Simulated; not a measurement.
# Cl2B2N2H10, a composed functional: a self-consistent calculation at fixed positions

Program: an electronic-structure code (development build), plane waves with its own PAW datasets. The cell is disordered. It was generated, and needn't be a real material.

## Input

Lengths are in Å, energies in eV and positions fractional. Keys for the starting density, mixing and convergence are left out.

```yaml
crystal:
  lattice:
    - [6.633229, 0.368009, 0.083231]
    - [0.687455, 4.982721, -1.260829]
    - [-0.831099, -0.829845, 5.658123]
  atoms:
    - { symbol: Cl, position: [0.803483, 0.111377, 0.663595] }
    - { symbol: Cl, position: [0.580773, 0.585181, 0.473124] }
    - { symbol: B, position: [0.090746, 0.606567, 0.146783] }
    - { symbol: B, position: [0.51752, 0.025284, 0.034351] }
    - { symbol: "N", position: [0.28031, 0.259748, 0.7477] }
    - { symbol: "N", position: [0.017408, 0.571115, 0.58189] }
    - { symbol: H, position: [0.332747, 0.666276, 0.775115] }
    - { symbol: H, position: [0.097813, 0.058253, 0.412726] }
    - { symbol: H, position: [0.414735, 0.036235, 0.394799] }
    - { symbol: H, position: [0.788247, 0.440461, 0.11655] }
    - { symbol: H, position: [0.408066, 0.677241, 0.106759] }
    - { symbol: H, position: [0.799901, 0.61834, 0.853931] }
    - { symbol: H, position: [0.893103, 0.941712, 0.025801] }
    - { symbol: H, position: [0.006892, 0.243881, 0.213374] }
    - { symbol: H, position: [0.230667, 0.817522, 0.549339] }
    - { symbol: H, position: [0.139936, 0.968658, 0.913441] }
kpoints:
  mp_grid: { grid: [3, 4, 4], shift: [0.5, 0.5, 0.0] }
magnetization:
  spin_polarized: false
scf:
  occupations: { method: fermi_dirac }
  lower_state_search: "off"
hamiltonian:
  pseudopotentials: { kind: paw }
  xc: { exchange: r2scan, correlation: pbe }
basis:
  ecutwfc: 500
```

## Result

- Free energy: -3374.1105 eV per cell, -210.8819 eV per atom (its zero depends on the PAW datasets)
- Energy extrapolated to zero smearing: -3374.0163 eV per cell
- Valence electrons: 40
- k-points at the start of the run: 24
- Spin: not polarised

Electrons near each atom are the smooth valence density's integral over a sphere (radii in Å: Cl 1.28, B 1.15, N 1.02, H 0.66). The spheres may overlap, only waves up to 11 Å⁻¹ are summed, and the values aren't ionic charges.

| Atom | Electrons |
|---|---|
| Cl 1 | 6.05 |
| Cl 2 | 6.04 |
| B 3 | 1.82 |
| B 4 | 1.79 |
| N 5 | 4.13 |
| N 6 | 4.09 |
| H 7 | 0.39 |
| H 8 | 0.39 |
| H 9 | 0.39 |
| H 10 | 0.39 |
| H 11 | 0.42 |
| H 12 | 0.38 |
| H 13 | 0.42 |
| H 14 | 0.43 |
| H 15 | 0.39 |
| H 16 | 0.39 |

Long-wave Fourier components of the smooth valence density, as its integral over the cell times exp(-iG·r), in electrons:

| h k l | d, Å | Re | Im |
|---|---|---|---|
| 1 0 0 | 6.514 | 1.51 | 1.17 |
| 0 0 1 | 5.294 | -7.57 | 7.48 |
| 0 1 0 | 4.717 | -2.82 | -0.78 |
| 0 1 -1 | 4.462 | -0.33 | -3.43 |
| 1 0 -1 | 4.266 | -0.23 | -5.16 |
| 1 1 0 | 4.103 | -0.63 | 0.55 |
| 1 1 -1 | 4.071 | 1.85 | 3.42 |
| 1 0 1 | 3.966 | 0.25 | -0.70 |
| 1 -1 0 | 3.589 | 0.12 | 1.72 |
| 1 -1 1 | 3.386 | -3.20 | 0.61 |
| 2 0 0 | 3.257 | 0.43 | -0.28 |
| 0 1 1 | 3.001 | 7.57 | 0.25 |
| 2 1 -1 | 2.916 | 7.77 | -5.16 |
| 2 1 0 | 2.875 | -0.70 | 9.38 |

This state isn't known to be the ground state.
